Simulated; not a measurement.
# PbTiO3, a composed functional: a self-consistent calculation at fixed positions

Program: an electronic-structure code (development build), plane waves with its own PAW datasets. The cell matches entry 2107531 of the Crystallography Open Database, at 0.983 times its volume per atom.

## Input

Lengths are in Å, energies in eV and positions fractional. Keys for the starting density, mixing and convergence are left out.

```yaml
crystal:
  lattice:
    - [3.94200779, 0.0, 0.0]
    - [0.0, 3.94200779, 0.0]
    - [0.0, 0.0, 3.94200779]
  atoms:
    - { symbol: Pb, position: [0.0, 0.0, 0.0] }
    - { symbol: Ti, position: [0.5, 0.5, 0.5], spin: 1.0 }
    - { symbol: O, position: [0.0, 0.5, 0.5] }
    - { symbol: O, position: [0.5, 0.0, 0.5] }
    - { symbol: O, position: [0.5, 0.5, 0.0] }
kpoints:
  mp_grid: { grid: [3, 3, 3], shift: [0, 0, 0] }
magnetization:
  spin_polarized: true
scf:
  occupations: { method: fermi_dirac }
hamiltonian:
  pseudopotentials: { kind: paw }
  xc: { exchange: pbe, correlation: pbe, exx: { coeff: 0.095 } }
basis:
  ecutwfc: 420
```

## Result

The hybrid ran on the mesh above. Its free energy and density were then corrected to a 5×5×5 mesh, by adding the change that a PBE run showed between the two meshes.

- Free energy: -16112.2275 eV per cell, -3222.4455 eV per atom (its zero depends on the PAW datasets)
- Valence electrons: 44
- k-points at the start of the run: 4
- Spin: collinear, with every site's spin moment under 0.01 μB

Electrons near each atom are the smooth valence density's integral over a sphere (radii in Å: Pb 1.40, Ti 1.40, O 0.95). The spheres may overlap, only waves up to 11 Å⁻¹ are summed, and the values aren't ionic charges.

| Atom | Electrons |
|---|---|
| Pb 1 | 11.77 |
| Ti 2 | 11.85 |
| O 3 | 5.71 |
| O 4 | 5.71 |
| O 5 | 5.71 |

Long-wave Fourier components of the smooth valence density, as its integral over the cell times exp(-iG·r), in electrons:

| h k l | d, Å | Re | Im |
|---|---|---|---|
| 0 0 1 | 3.942 | -4.34 | 0.00 |
| 0 1 0 | 3.942 | -4.34 | 0.00 |
| 1 0 0 | 3.942 | -4.34 | 0.00 |
| 0 1 1 | 2.787 | 9.30 | 0.00 |
| 0 1 -1 | 2.787 | 9.30 | 0.00 |
| 1 0 1 | 2.787 | 9.30 | 0.00 |
| 1 0 -1 | 2.787 | 9.30 | 0.00 |
| 1 1 0 | 2.787 | 9.30 | 0.00 |
| 1 -1 0 | 2.787 | 9.30 | 0.00 |
| 1 1 1 | 2.276 | 10.5 | 0.00 |
| 1 1 -1 | 2.276 | 10.5 | 0.00 |
| 1 -1 1 | 2.276 | 10.5 | 0.00 |
| 1 -1 -1 | 2.276 | 10.5 | 0.00 |
| 0 0 2 | 1.971 | 17.8 | 0.00 |

This state isn't known to be the ground state.
